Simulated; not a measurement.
# O8S2Os2, PBE: a self-consistent calculation at fixed positions

Program: an electronic-structure code (development build), plane waves with its own PAW datasets. The cell is a known structure type with other elements put in, at an estimated volume. It was generated, and needn't be a real material.

## Input

Lengths are in Å, energies in eV and positions fractional. Keys for the starting density, mixing and convergence are left out.

```yaml
crystal:
  lattice:
    - [2.712197, 4.061272, 0.0]
    - [2.712197, -4.061272, 0.0]
    - [0.0, 0.0, -6.37261]
  atoms:
    - { symbol: O, position: [0.718, 0.772, 0.75] }
    - { symbol: O, position: [0.282, 0.228, 0.25] }
    - { symbol: O, position: [0.772, 0.718, 0.25] }
    - { symbol: O, position: [0.228, 0.282, 0.75] }
    - { symbol: O, position: [0.243, 0.757, 0.978] }
    - { symbol: O, position: [0.757, 0.243, 0.478] }
    - { symbol: O, position: [0.757, 0.243, 0.022] }
    - { symbol: O, position: [0.243, 0.757, 0.522] }
    - { symbol: S, position: [0.354, 0.646, 0.75] }
    - { symbol: S, position: [0.646, 0.354, 0.25] }
    - { symbol: Os, position: [0.0, 0.0, 0.0] }
    - { symbol: Os, position: [0.0, 0.0, 0.5] }
kpoints:
  mp_grid: { grid: [4, 4, 3], shift: [0.5, 0.5, 0.0] }
magnetization:
  spin_polarized: false
scf:
  occupations: { method: fermi_dirac }
  lower_state_search: "off"
hamiltonian:
  pseudopotentials: { kind: paw }
  xc: pbe
basis:
  ecutwfc: 420
```

## Result

- Free energy: -29096.1444 eV per cell, -2424.6787 eV per atom (its zero depends on the PAW datasets)
- Energy extrapolated to zero smearing: -29096.0540 eV per cell
- Valence electrons: 92
- k-points at the start of the run: 12
- Spin: not polarised

Electrons near each atom are the smooth valence density's integral over a sphere (radii in Å: O 0.95, S 1.32, Os 1.40). The spheres may overlap, only waves up to 11 Å⁻¹ are summed, and the values aren't ionic charges.

| Atom | Electrons |
|---|---|
| O 1 | 5.78 |
| O 2 | 5.78 |
| O 3 | 5.78 |
| O 4 | 5.78 |
| O 5 | 5.70 |
| O 6 | 5.70 |
| O 7 | 5.70 |
| O 8 | 5.70 |
| S 9 | 7.11 |
| S 10 | 7.11 |
| Os 11 | 15.10 |
| Os 12 | 15.10 |

Long-wave Fourier components of the smooth valence density, as its integral over the cell times exp(-iG·r), in electrons:

| h k l | d, Å | Re | Im |
|---|---|---|---|
| 1 0 0 | 4.511 | 19.9 | 0.00 |
| 0 1 0 | 4.511 | 19.9 | 0.00 |
| 1 -1 0 | 4.061 | 19.6 | 0.00 |
| 1 0 1 | 3.682 | 7.61 | 0.00 |
| 1 0 -1 | 3.682 | -7.61 | 0.00 |
| 0 1 1 | 3.682 | -7.61 | 0.00 |
| 0 1 -1 | 3.682 | 7.61 | 0.00 |
| 1 -1 1 | 3.425 | -11.2 | 0.00 |
| 1 -1 -1 | 3.425 | 11.2 | 0.00 |
| 0 0 2 | 3.186 | 13.6 | 0.00 |
| 1 1 0 | 2.712 | 19.8 | 0.00 |
| 1 0 2 | 2.603 | 18.8 | 0.00 |
| 1 0 -2 | 2.603 | 18.8 | 0.00 |
| 0 1 2 | 2.603 | 18.8 | 0.00 |

This state isn't known to be the ground state.
